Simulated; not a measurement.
# Yb2H2I2, PBE: a self-consistent calculation at fixed positions

Program: an electronic-structure code (development build), plane waves with its own PAW datasets. The cell is a known structure type with other elements put in, then strained and with its atoms displaced. It was generated, and needn't be a real material.

## Input

Lengths are in Å, energies in eV and positions fractional. Keys for the starting density, mixing and convergence are left out.

```yaml
crystal:
  lattice:
    - [4.145901, -0.030006, 0.012185]
    - [-0.030006, 3.993882, -0.014583]
    - [0.023557, -0.028191, 7.994614]
  atoms:
    - { symbol: Yb, position: [0.986688, 0.496069, 0.198752] }
    - { symbol: Yb, position: [0.496807, 0.007586, 0.804532] }
    - { symbol: H, position: [0.000327, 0.026796, 0.998859] }
    - { symbol: H, position: [0.507538, 0.511404, 0.995065] }
    - { symbol: I, position: [0.984423, 0.506398, 0.706032] }
    - { symbol: I, position: [0.490155, 0.007983, 0.288267] }
kpoints:
  mp_grid: { grid: [4, 5, 3], shift: [0.0, 0.5, 0.5] }
magnetization:
  spin_polarized: false
scf:
  occupations: { method: methfessel_paxton, width: 0.0226 }
  lower_state_search: "off"
hamiltonian:
  pseudopotentials: { kind: paw }
  xc: pbe
basis:
  ecutwfc: 420
```

## Result

- Free energy: -42651.9954 eV per cell, -7108.6659 eV per atom (its zero depends on the PAW datasets)
- Energy extrapolated to zero smearing: -42651.9954 eV per cell
- Valence electrons: 84
- k-points at the start of the run: 31
- Spin: not polarised

Electrons near each atom are the smooth valence density's integral over a sphere (radii in Å: Yb 1.40, H 0.66, I 1.40). The spheres may overlap, only waves up to 11 Å⁻¹ are summed, and the values aren't ionic charges.

| Atom | Electrons |
|---|---|
| Yb 1 | 22.11 |
| Yb 2 | 22.10 |
| H 3 | 0.62 |
| H 4 | 0.62 |
| I 5 | 15.25 |
| I 6 | 15.26 |

Long-wave Fourier components of the smooth valence density, as its integral over the cell times exp(-iG·r), in electrons:

| h k l | d, Å | Re | Im |
|---|---|---|---|
| 0 0 1 | 7.994 | 8.67 | -0.25 |
| 1 0 0 | 4.146 | -0.10 | 1.73 |
| 0 0 2 | 3.997 | -49.6 | -0.08 |
| 0 1 0 | 3.994 | -0.04 | -1.59 |
| 1 0 1 | 3.689 | -0.81 | -11.5 |
| 1 0 -1 | 3.671 | -0.74 | 12.0 |
| 0 1 -1 | 3.583 | 1.38 | -12.2 |
| 0 1 1 | 3.562 | 0.10 | 11.1 |
| 1 -1 0 | 2.897 | -50.2 | -4.34 |
| 1 0 2 | 2.886 | 1.81 | -30.7 |
| 1 0 -2 | 2.869 | -1.79 | 28.4 |
| 1 1 0 | 2.855 | -49.7 | -2.17 |
| 0 1 -2 | 2.835 | -0.60 | -28.2 |
| 0 1 2 | 2.815 | 0.73 | 29.9 |

This state isn't known to be the ground state.
